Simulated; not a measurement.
# HoTl, a composed functional: a self-consistent calculation at fixed positions

Program: an electronic-structure code (development build), plane waves with its own PAW datasets. The cell is a known structure type with other elements put in, at an estimated volume. It was generated, and needn't be a real material.

## Input

Lengths are in Å, energies in eV and positions fractional. Keys for the starting density, mixing and convergence are left out.

```yaml
crystal:
  lattice:
    - [3.852894, 0.0, 0.0]
    - [0.0, 3.852894, 0.0]
    - [0.0, 0.0, 3.852894]
  atoms:
    - { symbol: Ho, position: [0.5, 0.5, 0.5], spin: 4.0 }
    - { symbol: Tl, position: [0.0, 0.0, 0.0], spin: 0.0 }
kpoints:
  mp_grid: { grid: [3, 3, 3], shift: [0, 0, 0] }
magnetization:
  spin_polarized: true
scf:
  occupations: { method: fermi_dirac }
hamiltonian:
  pseudopotentials: { kind: paw }
  xc:
    exchange: pbe
    correlation: pbe
    exx: { coeff: 0.482, omega: 0.207 }
basis:
  ecutwfc: 420
```

## Result

The hybrid ran on the mesh above. Its free energy and density were then corrected to a 5×5×5 mesh, by adding the change that a PBE run showed between the two meshes.

- Free energy: -22773.2784 eV per cell, -11386.6392 eV per atom (its zero depends on the PAW datasets)
- Valence electrons: 34
- Spin: collinear
- Total spin moment of the cell: about 4.2 μB

Electrons near each atom are the smooth valence density's integral over a sphere (radii in Å: Ho 1.40, Tl 1.40). The spheres may overlap, only waves up to 11 Å⁻¹ are summed, and the values aren't ionic charges. The spin moments are the program's own, from other spheres that don't overlap.

| Atom | Electrons | Spin moment, μB |
|---|---|---|
| Ho 1 | 18.52 | 4.03 |
| Tl 2 | 11.42 | -0.02 |

Long-wave Fourier components of the smooth valence density, as its integral over the cell times exp(-iG·r), in electrons:

| h k l | d, Å | Re | Im |
|---|---|---|---|
| 0 0 1 | 3.853 | -6.62 | 0.00 |
| 0 1 0 | 3.853 | -6.62 | 0.00 |
| 1 0 0 | 3.853 | -6.62 | 0.00 |
| 0 1 1 | 2.724 | 18.6 | 0.00 |
| 0 1 -1 | 2.724 | 18.6 | 0.00 |
| 1 0 1 | 2.724 | 18.6 | 0.00 |
| 1 0 -1 | 2.724 | 18.6 | 0.00 |
| 1 1 0 | 2.724 | 18.6 | 0.00 |
| 1 -1 0 | 2.724 | 18.6 | 0.00 |
| 1 1 1 | 2.224 | -5.97 | 0.00 |
| 1 1 -1 | 2.224 | -5.97 | 0.00 |
| 1 -1 1 | 2.224 | -5.97 | 0.00 |
| 1 -1 -1 | 2.224 | -5.97 | 0.00 |
| 0 0 2 | 1.926 | 12.4 | 0.00 |

This state isn't known to be the ground state. An open f shell has many self-consistent states, and a run often ends in a higher one.
